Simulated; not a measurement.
# Ga2Ge2Li2, PBE with spin-orbit coupling: a self-consistent calculation at fixed positions

Program: an electronic-structure code (development build), plane waves with its own PAW datasets. The cell matches entry 1534280 of the Crystallography Open Database, at 1.012 times its volume per atom.

## Input

Lengths are in Å, energies in eV and positions fractional. Keys for the starting density, mixing and convergence are left out.

```yaml
crystal:
  lattice:
    - [4.191818, 0.0, 0.0]
    - [-2.095909, 3.630225, 0.0]
    - [0.0, 0.0, 6.810324]
  atoms:
    - { symbol: Ga, position: [0.3333, 0.6667, 0.059] }
    - { symbol: Ga, position: [0.6666, 0.3333, 0.559] }
    - { symbol: Ge, position: [0.3333, 0.6667, 0.444] }
    - { symbol: Ge, position: [0.6666, 0.3333, 0.944] }
    - { symbol: Li, position: [0.0, 0.0, 0.247] }
    - { symbol: Li, position: [0.0, 0.0, 0.747] }
kpoints:
  mp_grid: { grid: [5, 5, 3], shift: [0.0, 0.0, 0.0] }
magnetization:
  noncollinear: true
  spin_orbit: true
scf:
  occupations: { method: fermi_dirac, width: 0.068 }
hamiltonian:
  pseudopotentials: { kind: paw_fr }
  xc: pbe
basis:
  ecutwfc: 420
```

## Result

- Free energy: -16567.2454 eV per cell, -2761.2076 eV per atom (its zero depends on the PAW datasets)
- Energy extrapolated to zero smearing: -16567.2383 eV per cell
- Valence electrons: 60
- k-points at the start of the run: 24
- Spin: spinor wavefunctions, with every site's spin moment under 0.01 μB

Electrons near each atom are the smooth valence density's integral over a sphere (radii in Å: Ga 1.40, Ge 1.40, Li 1.40). The spheres may overlap, only waves up to 11 Å⁻¹ are summed, and the values aren't ionic charges.

| Atom | Electrons |
|---|---|
| Ga 1 | 12.23 |
| Ga 2 | 12.23 |
| Ge 3 | 13.13 |
| Ge 4 | 13.13 |
| Li 5 | 2.66 |
| Li 6 | 2.66 |

Long-wave Fourier components of the smooth valence density, as its integral over the cell times exp(-iG·r), in electrons:

| h k l | d, Å | Re | Im |
|---|---|---|---|
| 0 1 0 | 3.630 | -16.7 | 0.00 |
| 1 0 0 | 3.630 | -16.7 | -0.01 |
| 1 -1 0 | 3.630 | -16.7 | -0.01 |
| 0 0 2 | 3.405 | 26.2 | 0.20 |
| 0 1 1 | 3.204 | 11.9 | -1.17 |
| 0 1 -1 | 3.204 | -11.9 | -1.17 |
| 1 0 1 | 3.204 | -11.9 | 1.17 |
| 1 0 -1 | 3.204 | 11.9 | 1.18 |
| 1 -1 1 | 3.204 | 11.9 | -1.17 |
| 1 -1 -1 | 3.204 | -11.9 | -1.18 |
| 0 1 2 | 2.484 | -15.8 | -0.20 |
| 0 1 -2 | 2.484 | -15.8 | 0.20 |
| 1 0 2 | 2.484 | -15.8 | -0.20 |
| 1 0 -2 | 2.484 | -15.8 | 0.20 |

This state isn't known to be the ground state.
